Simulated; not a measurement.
# O2HgCs2, a composed functional: a self-consistent calculation at fixed positions

Program: an electronic-structure code (development build), plane waves with its own PAW datasets. The cell matches entry 1537428 of the Crystallography Open Database, at 1.042 times its volume per atom.

## Input

Lengths are in Å, energies in eV and positions fractional. Keys for the starting density, mixing and convergence are left out.

```yaml
crystal:
  lattice:
    - [0.0, 4.410752, 0.0]
    - [4.410752, 0.0, 0.0]
    - [2.205376, 2.205376, -7.356323]
  atoms:
    - { symbol: O, position: [0.136, 0.136, 0.728] }
    - { symbol: O, position: [0.864, 0.864, 0.272] }
    - { symbol: Hg, position: [0.0, 0.0, 0.0] }
    - { symbol: Cs, position: [0.343, 0.343, 0.314] }
    - { symbol: Cs, position: [0.657, 0.657, 0.686] }
kpoints:
  mp_grid: { grid: [4, 4, 3], shift: [0.5, 0.5, 0.0] }
magnetization:
  spin_polarized: false
scf:
  occupations: { method: gaussian, width: 0.2867 }
  lower_state_search: "off"
hamiltonian:
  pseudopotentials: { kind: paw }
  xc: { exchange: { slater: 0.64, pbe: 0.36 }, correlation: lyp }
basis:
  ecutwfc: 420
```

## Result

- Free energy: -25702.0605 eV per cell, -5140.4121 eV per atom (its zero depends on the PAW datasets)
- Energy extrapolated to zero smearing: -25702.0605 eV per cell
- Valence electrons: 50
- k-points at the start of the run: 16
- Spin: not polarised

Electrons near each atom are the smooth valence density's integral over a sphere (radii in Å: O 0.95, Hg 1.40, Cs 1.40). The spheres may overlap, only waves up to 11 Å⁻¹ are summed, and the values aren't ionic charges.

| Atom | Electrons |
|---|---|
| O 1 | 5.51 |
| O 2 | 5.51 |
| Hg 3 | 18.79 |
| Cs 4 | 6.66 |
| Cs 5 | 6.66 |

Long-wave Fourier components of the smooth valence density, as its integral over the cell times exp(-iG·r), in electrons:

| h k l | d, Å | Re | Im |
|---|---|---|---|
| 0 0 1 | 7.356 | 10.9 | 0.00 |
| 0 1 0 | 4.225 | 17.0 | 0.00 |
| 0 1 1 | 4.225 | 17.0 | 0.00 |
| 1 0 0 | 4.225 | 17.0 | 0.00 |
| 1 0 1 | 4.225 | 17.0 | 0.00 |
| 0 0 2 | 3.678 | -1.51 | 0.00 |
| 0 1 2 | 3.280 | 12.2 | 0.00 |
| 0 1 -1 | 3.280 | 12.2 | 0.00 |
| 1 0 2 | 3.280 | 12.2 | 0.00 |
| 1 0 -1 | 3.280 | 12.2 | 0.00 |
| 1 1 1 | 3.119 | 28.4 | 0.00 |
| 1 -1 0 | 3.119 | 28.4 | 0.00 |
| 1 1 0 | 2.872 | 8.60 | 0.00 |
| 1 1 2 | 2.872 | 8.60 | 0.00 |

This state isn't known to be the ground state.
